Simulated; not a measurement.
# Ca2Ni8Si2, revPBE: a self-consistent calculation at fixed positions

Program: an electronic-structure code (development build), plane waves with its own PAW datasets. The cell is a known structure type with other elements put in, at an estimated volume. It was generated, and needn't be a real material.

## Input

Lengths are in Å, energies in eV and positions fractional. Keys for the starting density, mixing and convergence are left out.

```yaml
crystal:
  lattice:
    - [2.6502046, 4.59028351, 0.0]
    - [-2.6502046, 4.59028351, 0.0]
    - [0.0, 0.0, 7.16067864]
  atoms:
    - { symbol: Ca, position: [0.0, 0.0, 0.5] }
    - { symbol: Ni, position: [0.5, 0.5, 0.2054] }
    - { symbol: Ni, position: [0.5, 0.0, 0.2054] }
    - { symbol: Ni, position: [0.0, 0.5, 0.2054] }
    - { symbol: Ni, position: [0.0, 0.5, 0.7946] }
    - { symbol: Ni, position: [0.5, 0.0, 0.7946] }
    - { symbol: Ni, position: [0.5, 0.5, 0.7946] }
    - { symbol: Ni, position: [0.3333, 0.3334, 0.5] }
    - { symbol: Ni, position: [0.6666, 0.6667, 0.5] }
    - { symbol: Ca, position: [0.0, 0.0, 0.0] }
    - { symbol: Si, position: [0.3333, 0.3334, 0.0] }
    - { symbol: Si, position: [0.6666, 0.6667, 0.0] }
kpoints:
  mp_grid: { grid: [4, 4, 3], shift: [0.0, 0.0, 0.5] }
magnetization:
  spin_polarized: false
scf:
  occupations: { method: fermi_dirac }
  lower_state_search: "off"
hamiltonian:
  pseudopotentials: { kind: paw }
  xc: revpbe
basis:
  ecutwfc: 420
```

## Result

- Free energy: -51664.9754 eV per cell, -4305.4146 eV per atom (its zero depends on the PAW datasets)
- Energy extrapolated to zero smearing: -51664.8249 eV per cell
- Valence electrons: 172
- k-points at the start of the run: 14
- Spin: not polarised

Electrons near each atom are the smooth valence density's integral over a sphere (radii in Å: Ca 1.40, Ni 1.38, Si 1.40). The spheres may overlap, only waves up to 11 Å⁻¹ are summed, and the values aren't ionic charges.

| Atom | Electrons |
|---|---|
| Ca 1 | 8.35 |
| Ni 2 | 18.05 |
| Ni 3 | 18.04 |
| Ni 4 | 18.04 |
| Ni 5 | 18.04 |
| Ni 6 | 18.04 |
| Ni 7 | 18.05 |
| Ni 8 | 17.42 |
| Ni 9 | 17.42 |
| Ca 10 | 8.62 |
| Si 11 | 4.85 |
| Si 12 | 4.85 |

Long-wave Fourier components of the smooth valence density, as its integral over the cell times exp(-iG·r), in electrons:

| h k l | d, Å | Re | Im |
|---|---|---|---|
| 0 0 1 | 7.161 | 0.68 | 0.00 |
| 0 1 0 | 4.590 | -35.0 | 0.01 |
| 1 0 0 | 4.590 | -35.0 | -0.01 |
| 1 1 0 | 4.590 | -35.0 | 0.00 |
| 0 1 1 | 3.864 | 4.85 | 0.00 |
| 0 1 -1 | 3.864 | 4.85 | 0.00 |
| 1 0 1 | 3.864 | 4.85 | 0.00 |
| 1 0 -1 | 3.864 | 4.85 | 0.00 |
| 1 1 1 | 3.864 | 4.85 | 0.00 |
| 1 1 -1 | 3.864 | 4.85 | 0.00 |
| 0 0 2 | 3.580 | -28.9 | 0.00 |
| 0 1 2 | 2.823 | 18.9 | 0.00 |
| 0 1 -2 | 2.823 | 18.9 | 0.00 |
| 1 0 2 | 2.823 | 18.9 | 0.00 |

This state isn't known to be the ground state.
